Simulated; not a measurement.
# Fe2Cl3, CAM-B3LYP: a self-consistent calculation at fixed positions

Program: an electronic-structure code (development build), plane waves with its own PAW datasets. The cell is a crystal's, with a point defect. It was generated, and needn't be a real material.

## Input

Lengths are in Å, energies in eV and positions fractional. Keys for the starting density, mixing and convergence are left out.

```yaml
crystal:
  lattice:
    - [5.242474, 2.889036, -0.050055]
    - [-1.790442, 2.963428, -0.064623]
    - [0.033152, -2.076096, 5.609892]
  atoms:
    - { symbol: Fe, position: [0.974633, 0.996265, 0.966974] }
    - { symbol: Fe, position: [0.494751, 0.526163, 0.003819] }
    - { symbol: Cl, position: [0.291394, 0.899874, 0.770647] }
    - { symbol: Cl, position: [0.844546, 0.340138, 0.746279] }
    - { symbol: Cl, position: [0.707586, 0.219411, 0.258742] }
kpoints:
  mp_grid: { grid: [2, 4, 2], shift: [0, 0, 0] }
magnetization:
  spin_polarized: false
scf:
  occupations: { method: fermi_dirac }
hamiltonian:
  pseudopotentials: { kind: paw }
  xc: cam_b3lyp
basis:
  ecutwfc: 420
```

## Result

The hybrid ran on the mesh above. Its free energy and density were then corrected to a 3×6×3 mesh, by adding the change that a BLYP run showed between the two meshes.

- Free energy: -12228.4046 eV per cell, -2445.6809 eV per atom (its zero depends on the PAW datasets)
- Valence electrons: 53
- k-points at the start of the run: 12
- Spin: not polarised

Electrons near each atom are the smooth valence density's integral over a sphere (radii in Å: Fe 1.40, Cl 1.28). The spheres may overlap, only waves up to 11 Å⁻¹ are summed, and the values aren't ionic charges.

| Atom | Electrons |
|---|---|
| Fe 1 | 15.62 |
| Fe 2 | 15.26 |
| Cl 3 | 6.30 |
| Cl 4 | 6.41 |
| Cl 5 | 6.27 |

Long-wave Fourier components of the smooth valence density, as its integral over the cell times exp(-iG·r), in electrons:

| h k l | d, Å | Re | Im |
|---|---|---|---|
| 1 0 0 | 5.869 | 0.07 | 6.68 |
| 0 0 1 | 5.566 | 28.4 | 8.33 |
| 1 0 -1 | 4.495 | -5.77 | -5.36 |
| 1 0 1 | 3.697 | 3.93 | 6.16 |
| 0 1 -1 | 3.338 | 3.28 | -0.29 |
| 0 1 0 | 3.267 | 2.03 | -2.66 |
| 1 -1 0 | 2.985 | 12.8 | 1.38 |
| 2 0 0 | 2.934 | 14.9 | 7.45 |
| 1 1 -1 | 2.918 | 14.7 | -1.46 |
| 1 -1 1 | 2.885 | 23.1 | 2.88 |
| 2 0 -1 | 2.831 | 28.0 | 3.67 |
| 0 0 2 | 2.783 | 11.7 | 5.08 |
| 1 1 0 | 2.740 | 26.4 | -3.67 |
| 1 0 -2 | 2.727 | -1.06 | -6.03 |

This state isn't known to be the ground state.
